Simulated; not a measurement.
# Rh4Lu4Si4, a composed functional: a self-consistent calculation at fixed positions

Program: an electronic-structure code (development build), plane waves with its own PAW datasets. The cell matches entry 1521567 of the Crystallography Open Database, at 0.990 times its volume per atom.

## Input

Lengths are in Å, energies in eV and positions fractional. Keys for the starting density, mixing and convergence are left out.

```yaml
crystal:
  lattice:
    - [6.668572, 0.0, 0.0]
    - [0.0, 4.132103, 0.0]
    - [0.0, 0.0, 7.340313]
  atoms:
    - { symbol: Rh, position: [0.165, 0.25, 0.564] }
    - { symbol: Rh, position: [0.335, 0.75, 0.064] }
    - { symbol: Rh, position: [0.665, 0.25, 0.936] }
    - { symbol: Rh, position: [0.835, 0.75, 0.436] }
    - { symbol: Lu, position: [0.506, 0.25, 0.308] }
    - { symbol: Lu, position: [0.994, 0.75, 0.808] }
    - { symbol: Lu, position: [0.006, 0.25, 0.192] }
    - { symbol: Lu, position: [0.494, 0.75, 0.692] }
    - { symbol: Si, position: [0.789, 0.25, 0.601] }
    - { symbol: Si, position: [0.711, 0.75, 0.101] }
    - { symbol: Si, position: [0.289, 0.25, 0.899] }
    - { symbol: Si, position: [0.211, 0.75, 0.399] }
kpoints:
  mp_grid: { grid: [3, 4, 3], shift: [0.0, 0.0, 0.5] }
magnetization:
  spin_polarized: false
scf:
  occupations: { method: gaussian, width: 0.0264 }
  lower_state_search: "off"
hamiltonian:
  pseudopotentials: { kind: paw }
  xc: { exchange: r2scan, correlation: pbesol }
basis:
  ecutwfc: 500
```

## Result

- Free energy: -87292.6045 eV per cell, -7274.3837 eV per atom (its zero depends on the PAW datasets)
- Energy extrapolated to zero smearing: -87292.6019 eV per cell
- Valence electrons: 184
- k-points at the start of the run: 12
- Spin: not polarised

Electrons near each atom are the smooth valence density's integral over a sphere (radii in Å: Rh 1.40, Lu 1.40, Si 1.40). The spheres may overlap, only waves up to 11 Å⁻¹ are summed, and the values aren't ionic charges.

| Atom | Electrons |
|---|---|
| Rh 1 | 16.55 |
| Rh 2 | 16.55 |
| Rh 3 | 16.55 |
| Rh 4 | 16.55 |
| Lu 5 | 22.99 |
| Lu 6 | 22.99 |
| Lu 7 | 22.99 |
| Lu 8 | 22.99 |
| Si 9 | 3.77 |
| Si 10 | 3.77 |
| Si 11 | 3.77 |
| Si 12 | 3.77 |

Long-wave Fourier components of the smooth valence density, as its integral over the cell times exp(-iG·r), in electrons:

| h k l | d, Å | Re | Im |
|---|---|---|---|
| 1 0 1 | 4.936 | 1.68 | 0.00 |
| 1 0 -1 | 4.936 | 1.68 | 0.00 |
| 0 0 2 | 3.670 | -20.4 | 0.00 |
| 0 1 1 | 3.601 | -47.4 | 0.00 |
| 0 1 -1 | 3.601 | 47.4 | 0.00 |
| 2 0 0 | 3.334 | 44.9 | 0.00 |
| 1 0 2 | 3.215 | -25.0 | 0.00 |
| 1 0 -2 | 3.215 | 25.0 | 0.00 |
| 1 1 1 | 3.168 | 30.8 | 0.00 |
| 1 1 -1 | 3.168 | 30.8 | 0.00 |
| 1 -1 1 | 3.168 | -30.8 | 0.00 |
| 1 -1 -1 | 3.168 | -30.8 | 0.00 |
| 2 0 1 | 3.036 | 8.70 | 0.00 |
| 2 0 -1 | 3.036 | -8.70 | 0.00 |

This state isn't known to be the ground state.
